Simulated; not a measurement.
# Cr3Al12, PBE: a self-consistent calculation at fixed positions

Program: an electronic-structure code (development build), plane waves with its own PAW datasets. The cell is strained, with displaced atoms. It was generated, and needn't be a real material.

## Input

Lengths are in Å, energies in eV and positions fractional. Keys for the starting density, mixing and convergence are left out.

```yaml
crystal:
  lattice:
    - [5.260948, -0.065576, -0.054081]
    - [2.741177, -8.455634, -0.17624]
    - [0.989975, -0.097836, -4.856773]
  atoms:
    - { symbol: Cr, position: [0.30098, 0.271204, 0.183652] }
    - { symbol: Cr, position: [0.570971, 0.720838, 0.184332] }
    - { symbol: Al, position: [0.260395, 0.998079, 0.023126] }
    - { symbol: Cr, position: [0.790866, 0.985829, 0.851567] }
    - { symbol: Al, position: [0.598533, 0.018923, 0.375571] }
    - { symbol: Al, position: [0.813916, 0.242874, 0.07111] }
    - { symbol: Al, position: [0.050592, 0.763704, 0.077399] }
    - { symbol: Al, position: [0.43136, 0.249152, 0.66242] }
    - { symbol: Al, position: [0.716247, 0.754166, 0.687898] }
    - { symbol: Al, position: [0.014857, 0.155348, 0.536061] }
    - { symbol: Al, position: [0.171258, 0.845296, 0.540058] }
    - { symbol: Al, position: [0.846261, 0.462085, 0.437672] }
    - { symbol: Al, position: [0.304157, 0.535249, 0.439566] }
    - { symbol: Al, position: [0.992453, 0.481836, 0.92927] }
    - { symbol: Al, position: [0.460835, 0.516654, 0.927556] }
kpoints:
  mp_grid: { grid: [4, 2, 4], shift: [0.0, 0.0, 0.0] }
magnetization:
  spin_polarized: false
scf:
  occupations: { method: fermi_dirac }
  lower_state_search: "off"
hamiltonian:
  pseudopotentials: { kind: paw }
  xc: pbe
basis:
  ecutwfc: 420
```

## Result

- Free energy: -16584.0938 eV per cell, -1105.6063 eV per atom (its zero depends on the PAW datasets)
- Energy extrapolated to zero smearing: -16583.9865 eV per cell
- Valence electrons: 78
- k-points at the start of the run: 20
- Spin: not polarised

Electrons near each atom are the smooth valence density's integral over a sphere (radii in Å: Cr 1.40, Al 1.40). The spheres may overlap, only waves up to 11 Å⁻¹ are summed, and the values aren't ionic charges.

| Atom | Electrons |
|---|---|
| Cr 1 | 13.79 |
| Cr 2 | 13.68 |
| Al 3 | 2.29 |
| Cr 4 | 13.84 |
| Al 5 | 2.39 |
| Al 6 | 2.37 |
| Al 7 | 2.48 |
| Al 8 | 2.40 |
| Al 9 | 2.39 |
| Al 10 | 2.49 |
| Al 11 | 2.51 |
| Al 12 | 2.39 |
| Al 13 | 2.43 |
| Al 14 | 2.56 |
| Al 15 | 2.47 |

Long-wave Fourier components of the smooth valence density, as its integral over the cell times exp(-iG·r), in electrons:

| h k l | d, Å | Re | Im |
|---|---|---|---|
| 0 1 0 | 8.417 | 7.42 | 0.74 |
| 1 1 0 | 4.944 | -10.6 | 5.34 |
| 1 0 0 | 4.895 | -9.70 | 4.49 |
| 0 0 1 | 4.844 | 15.4 | -11.2 |
| 0 1 1 | 4.264 | 3.21 | 12.3 |
| 0 2 0 | 4.208 | -8.97 | 0.91 |
| 0 1 -1 | 4.136 | 5.40 | -10.5 |
| 1 1 1 | 3.896 | -17.1 | 15.7 |
| 1 2 0 | 3.826 | 16.4 | 18.2 |
| 1 0 1 | 3.823 | -16.3 | 17.4 |
| 1 -1 0 | 3.758 | 19.4 | 15.7 |
| 1 2 1 | 3.305 | 5.60 | -4.33 |
| 0 2 1 | 3.234 | -4.04 | 24.8 |
| 1 -1 1 | 3.175 | 6.23 | -2.60 |

This state isn't known to be the ground state.
